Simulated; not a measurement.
# Tb3Ni6P6, RPBE: a self-consistent calculation at fixed positions

Program: an electronic-structure code (development build), plane waves with its own PAW datasets. The cell is a slab in vacuum. It was generated, and needn't be a real material.

## Input

Lengths are in Å, energies in eV and positions fractional. Keys for the starting density, mixing and convergence are left out.

```yaml
crystal:
  lattice:
    - [5.52164, 0.0, 0.0]
    - [-1.409036, 3.698818, 0.0]
    - [0.0, 0.0, 26.99581712]
  atoms:
    - { symbol: Tb, position: [0.846142, 0.924804, 0.36503895] }
    - { symbol: Tb, position: [0.560313, 0.80175, 0.50088678] }
    - { symbol: Tb, position: [0.26359, 0.649931, 0.63285816] }
    - { symbol: Ni, position: [0.41649, 0.196015, 0.33176318] }
    - { symbol: Ni, position: [0.140444, 0.085062, 0.46467973] }
    - { symbol: Ni, position: [0.855247, 0.954172, 0.59776515] }
    - { symbol: Ni, position: [0.280165, 0.641328, 0.39654116] }
    - { symbol: Ni, position: [0.990548, 0.498192, 0.53154212] }
    - { symbol: Ni, position: [0.694539, 0.370058, 0.66786043] }
    - { symbol: P, position: [0.215195, 0.621254, 0.31486359] }
    - { symbol: P, position: [0.925102, 0.46607, 0.44853712] }
    - { symbol: P, position: [0.629759, 0.342627, 0.58420263] }
    - { symbol: P, position: [0.49878, 0.245971, 0.41703575] }
    - { symbol: P, position: [0.205564, 0.113643, 0.54843751] }
    - { symbol: P, position: [0.921222, 0.989716, 0.68513641] }
kpoints:
  mp_grid: { grid: [4, 5, 1], shift: [0.5, 0.0, 0.0] }
magnetization:
  spin_polarized: false
scf:
  occupations: { method: fermi_dirac }
  lower_state_search: "off"
hamiltonian:
  pseudopotentials: { kind: paw }
  xc: rpbe
efield:
  axis: 3
  dipole_correction: true
basis:
  ecutwfc: 420
```

## Result

- Free energy: -69482.4769 eV per cell, -4632.1651 eV per atom (its zero depends on the PAW datasets)
- Energy extrapolated to zero smearing: -69481.1684 eV per cell
- Valence electrons: 195
- k-points at the start of the run: 10
- Spin: not polarised

Electrons near each atom are the smooth valence density's integral over a sphere (radii in Å: Tb 1.40, Ni 1.38, P 1.39). The spheres may overlap, only waves up to 11 Å⁻¹ are summed, and the values aren't ionic charges.

| Atom | Electrons |
|---|---|
| Tb 1 | 16.87 |
| Tb 2 | 16.94 |
| Tb 3 | 16.87 |
| Ni 4 | 17.74 |
| Ni 5 | 18.05 |
| Ni 6 | 17.98 |
| Ni 7 | 18.02 |
| Ni 8 | 18.01 |
| Ni 9 | 17.62 |
| P 10 | 4.61 |
| P 11 | 4.92 |
| P 12 | 4.86 |
| P 13 | 4.89 |
| P 14 | 4.94 |
| P 15 | 4.44 |

Long-wave Fourier components of the smooth valence density, as the integral over the cell of the density times exp(-iG·r), in electrons:

| h k l | d, Å | Re | Im |
|---|---|---|---|
| 0 0 1 | 26.996 | -147 | -1.07 |
| 0 0 2 | 13.498 | 44.9 | 0.95 |
| 0 0 3 | 8.999 | 32.0 | 0.44 |
| 0 0 4 | 6.749 | -38.9 | -2.07 |
| 0 0 5 | 5.399 | -1.79 | 2.68 |
| 1 0 0 | 5.160 | 9.00 | -5.58 |
| 1 0 1 | 5.068 | -36.5 | 16.6 |
| 1 0 -1 | 5.068 | 11.0 | -3.86 |
| 1 0 2 | 4.820 | 47.0 | -19.7 |
| 1 0 -2 | 4.820 | -9.08 | 5.09 |
| 0 0 6 | 4.499 | 37.1 | -1.85 |
| 1 0 3 | 4.476 | -32.8 | 12.9 |
| 1 0 -3 | 4.476 | -2.09 | -1.72 |
| 1 0 4 | 4.099 | 9.28 | -3.06 |

This state isn't known to be the ground state. Spin polarisation was switched off, and a magnetic state may lie much lower.
